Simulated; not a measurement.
# V2Cl2O2, r2SCAN: a self-consistent calculation at fixed positions

Program: an electronic-structure code (development build), plane waves with its own PAW datasets. The cell matches entry 2106692 of the Crystallography Open Database, at 1.010 times its volume per atom.

## Input

Lengths are in Å, energies in eV and positions fractional. Keys for the starting density, mixing and convergence are left out.

```yaml
crystal:
  lattice:
    - [3.79260543, 0.0, 0.0]
    - [0.0, 3.31100474, 0.0]
    - [0.0, 0.0, 7.93637803]
  atoms:
    - { symbol: V, position: [0.0, 0.5, 0.1148] }
    - { symbol: V, position: [0.5, 0.0, 0.8852] }
    - { symbol: Cl, position: [0.0, 0.0, 0.3279] }
    - { symbol: Cl, position: [0.5, 0.5, 0.6721] }
    - { symbol: O, position: [0.0, 0.0, 0.9542] }
    - { symbol: O, position: [0.5, 0.5, 0.0458] }
kpoints:
  mp_grid: { grid: [5, 5, 3], shift: [0.0, 0.0, 0.0] }
magnetization:
  spin_polarized: true
scf:
  occupations: { method: tetrahedron }
hamiltonian:
  pseudopotentials: { kind: paw }
  xc: r2scan
basis:
  ecutwfc: 500
```

## Result

- Free energy: -9146.3957 eV per cell, -1524.3993 eV per atom (its zero depends on the PAW datasets)
- Valence electrons: 52
- k-points at the start of the run: 18
- Spin: collinear
- Total spin moment of the cell: about 4.0 μB

Electrons near each atom are the smooth valence density's integral over a sphere (radii in Å: V 1.40, Cl 1.28, O 0.95). The spheres may overlap, only waves up to 11 Å⁻¹ are summed, and the values aren't ionic charges. The spin moments are the program's own, from other spheres that don't overlap.

| Atom | Electrons | Spin moment, μB |
|---|---|---|
| V 1 | 12.52 | 1.53 |
| V 2 | 12.52 | 1.53 |
| Cl 3 | 6.29 | 0.00 |
| Cl 4 | 6.29 | 0.00 |
| O 5 | 5.80 | 0.01 |
| O 6 | 5.80 | 0.01 |

Long-wave Fourier components of the smooth valence density, as its integral over the cell times exp(-iG·r), in electrons:

| h k l | d, Å | Re | Im |
|---|---|---|---|
| 0 0 1 | 7.936 | 23.0 | 0.00 |
| 0 0 2 | 3.968 | 5.80 | 0.00 |
| 1 0 1 | 3.422 | 0.00 | -16.4 |
| 1 0 -1 | 3.422 | 0.00 | 16.4 |
| 0 1 1 | 3.056 | 0.00 | 7.10 |
| 0 1 -1 | 3.056 | 0.00 | -7.10 |
| 1 0 2 | 2.742 | 0.00 | -5.82 |
| 1 0 -2 | 2.742 | 0.00 | 5.82 |
| 0 0 3 | 2.646 | 2.63 | 0.00 |
| 0 1 2 | 2.542 | 0.00 | 23.1 |
| 0 1 -2 | 2.542 | 0.00 | -23.1 |
| 1 1 0 | 2.494 | -1.37 | 0.00 |
| 1 -1 0 | 2.494 | -1.37 | 0.00 |
| 1 1 1 | 2.380 | -5.22 | 0.00 |

This state isn't known to be the ground state.
